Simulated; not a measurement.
# Si4BrO6Rb, r2SCAN: a self-consistent calculation at fixed positions

Program: an electronic-structure code (development build), plane waves with its own PAW datasets. The cell is a known structure type with other elements put in, at an estimated volume. It was generated, and needn't be a real material.

## Input

Lengths are in Å, energies in eV and positions fractional. Keys for the starting density, mixing and convergence are left out.

```yaml
crystal:
  lattice:
    - [2.591769, 4.489073, 0.0]
    - [-2.591769, 4.489073, 0.0]
    - [0.0, 0.0, 8.839609]
  atoms:
    - { symbol: Si, position: [0.3333, 0.3334, 0.208] }
    - { symbol: Si, position: [0.6666, 0.6667, 0.208] }
    - { symbol: Si, position: [0.3333, 0.3334, 0.792] }
    - { symbol: Si, position: [0.6667, 0.6667, 0.792] }
    - { symbol: Br, position: [0.0, 0.0, 0.0] }
    - { symbol: O, position: [0.5, 0.5, 0.318] }
    - { symbol: O, position: [0.5, 0.0, 0.318] }
    - { symbol: O, position: [0.0, 0.5, 0.318] }
    - { symbol: O, position: [0.0, 0.5, 0.682] }
    - { symbol: O, position: [0.5, 0.0, 0.682] }
    - { symbol: O, position: [0.5, 0.5, 0.682] }
    - { symbol: Rb, position: [0.0, 0.0, 0.5] }
kpoints:
  mp_grid: { grid: [4, 4, 2], shift: [0.0, 0.0, 0.0] }
magnetization:
  spin_polarized: false
scf:
  occupations: { method: fermi_dirac }
  lower_state_search: "off"
hamiltonian:
  pseudopotentials: { kind: paw }
  xc: r2scan
basis:
  ecutwfc: 500
```

## Result

- Free energy: -12042.8635 eV per cell, -1003.5720 eV per atom (its zero depends on the PAW datasets)
- Energy extrapolated to zero smearing: -12042.8038 eV per cell
- Valence electrons: 68
- k-points at the start of the run: 14
- Spin: not polarised

Electrons near each atom are the smooth valence density's integral over a sphere (radii in Å: Si 1.40, Br 1.40, O 0.95, Rb 1.40). The spheres may overlap, only waves up to 11 Å⁻¹ are summed, and the values aren't ionic charges.

| Atom | Electrons |
|---|---|
| Si 1 | 4.36 |
| Si 2 | 4.36 |
| Si 3 | 4.36 |
| Si 4 | 4.36 |
| Br 5 | 6.01 |
| O 6 | 5.76 |
| O 7 | 5.76 |
| O 8 | 5.76 |
| O 9 | 5.76 |
| O 10 | 5.76 |
| O 11 | 5.76 |
| Rb 12 | 7.46 |

Long-wave Fourier components of the smooth valence density, as its integral over the cell times exp(-iG·r), in electrons:

| h k l | d, Å | Re | Im |
|---|---|---|---|
| 0 0 1 | 8.840 | -12.8 | 0.00 |
| 0 1 0 | 4.489 | -3.80 | 0.00 |
| 1 1 0 | 4.489 | -3.80 | 0.00 |
| 1 0 0 | 4.489 | -3.80 | 0.00 |
| 0 0 2 | 4.420 | -16.7 | 0.00 |
| 0 1 1 | 4.003 | 1.97 | 0.00 |
| 0 1 -1 | 4.003 | 1.97 | 0.00 |
| 1 0 1 | 4.003 | 1.97 | 0.00 |
| 1 0 -1 | 4.003 | 1.97 | 0.00 |
| 1 1 1 | 4.003 | 1.97 | 0.00 |
| 1 1 -1 | 4.003 | 1.97 | 0.00 |
| 0 1 2 | 3.150 | 15.3 | 0.00 |
| 0 1 -2 | 3.150 | 15.3 | 0.00 |
| 1 0 2 | 3.150 | 15.3 | 0.00 |

This state isn't known to be the ground state.
